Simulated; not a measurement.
# Fe2O2Br2, r2SCANh: a self-consistent calculation at fixed positions

Program: an electronic-structure code (development build), plane waves with its own PAW datasets. The cell is a known structure type with other elements put in, at an estimated volume. It was generated, and needn't be a real material.

## Input

Lengths are in Å, energies in eV and positions fractional. Keys for the starting density, mixing and convergence are left out.

```yaml
crystal:
  lattice:
    - [3.706298, 0.0, 0.0]
    - [0.0, 3.412691, 0.0]
    - [0.0, 0.0, 8.347245]
  atoms:
    - { symbol: Fe, position: [0.25, 0.75, 0.1108], spin: 4.0 }
    - { symbol: Fe, position: [0.75, 0.25, 0.8892], spin: -4.0 }
    - { symbol: O, position: [0.25, 0.25, 0.945], spin: 0.0 }
    - { symbol: O, position: [0.75, 0.75, 0.055], spin: 0.0 }
    - { symbol: Br, position: [0.25, 0.25, 0.328], spin: 0.0 }
    - { symbol: Br, position: [0.75, 0.75, 0.672], spin: 0.0 }
kpoints:
  mp_grid: { grid: [5, 5, 2], shift: [0, 0, 0] }
magnetization:
  spin_polarized: true
scf:
  occupations: { method: fermi_dirac }
hamiltonian:
  pseudopotentials: { kind: paw }
  xc: r2scanh
basis:
  ecutwfc: 500
```

## Result

- Free energy: -15694.5558 eV per cell, -2615.7593 eV per atom (its zero depends on the PAW datasets)
- Energy extrapolated to zero smearing: -15694.5558 eV per cell
- Valence electrons: 58
- k-points at the start of the run: 18
- Spin: collinear
- Total spin moment of the cell: about 0.0 μB

Electrons near each atom are the smooth valence density's integral over a sphere (radii in Å: Fe 1.40, O 0.95, Br 1.40). The spheres may overlap, only waves up to 11 Å⁻¹ are summed, and the values aren't ionic charges. The spin moments are the program's own, from other spheres that don't overlap.

| Atom | Electrons | Spin moment, μB |
|---|---|---|
| Fe 1 | 15.58 | 3.84 |
| Fe 2 | 15.58 | -3.84 |
| O 3 | 5.78 | -0.07 |
| O 4 | 5.78 | 0.07 |
| Br 5 | 6.16 | 0.20 |
| Br 6 | 6.16 | -0.20 |

Long-wave Fourier components of the smooth valence density, as its integral over the cell times exp(-iG·r), in electrons:

| h k l | d, Å | Re | Im |
|---|---|---|---|
| 0 0 1 | 8.347 | 28.1 | 0.00 |
| 0 0 2 | 4.174 | 7.57 | 0.00 |
| 1 0 1 | 3.387 | -18.0 | 0.00 |
| 1 0 -1 | 3.387 | 18.0 | 0.00 |
| 0 1 1 | 3.159 | 12.2 | 0.00 |
| 0 1 -1 | 3.159 | -12.2 | 0.00 |
| 0 0 3 | 2.782 | -1.33 | 0.00 |
| 1 0 2 | 2.771 | -11.6 | 0.00 |
| 1 0 -2 | 2.771 | 11.6 | 0.00 |
| 0 1 2 | 2.642 | 29.2 | 0.00 |
| 0 1 -2 | 2.642 | -29.2 | 0.00 |
| 1 1 0 | 2.510 | 8.29 | 0.00 |
| 1 -1 0 | 2.510 | -8.29 | 0.00 |
| 1 1 1 | 2.404 | 9.28 | 0.00 |

This state isn't known to be the ground state. A hybrid can settle in a wrong state on a partly filled d or f shell, so these values are doubtful.
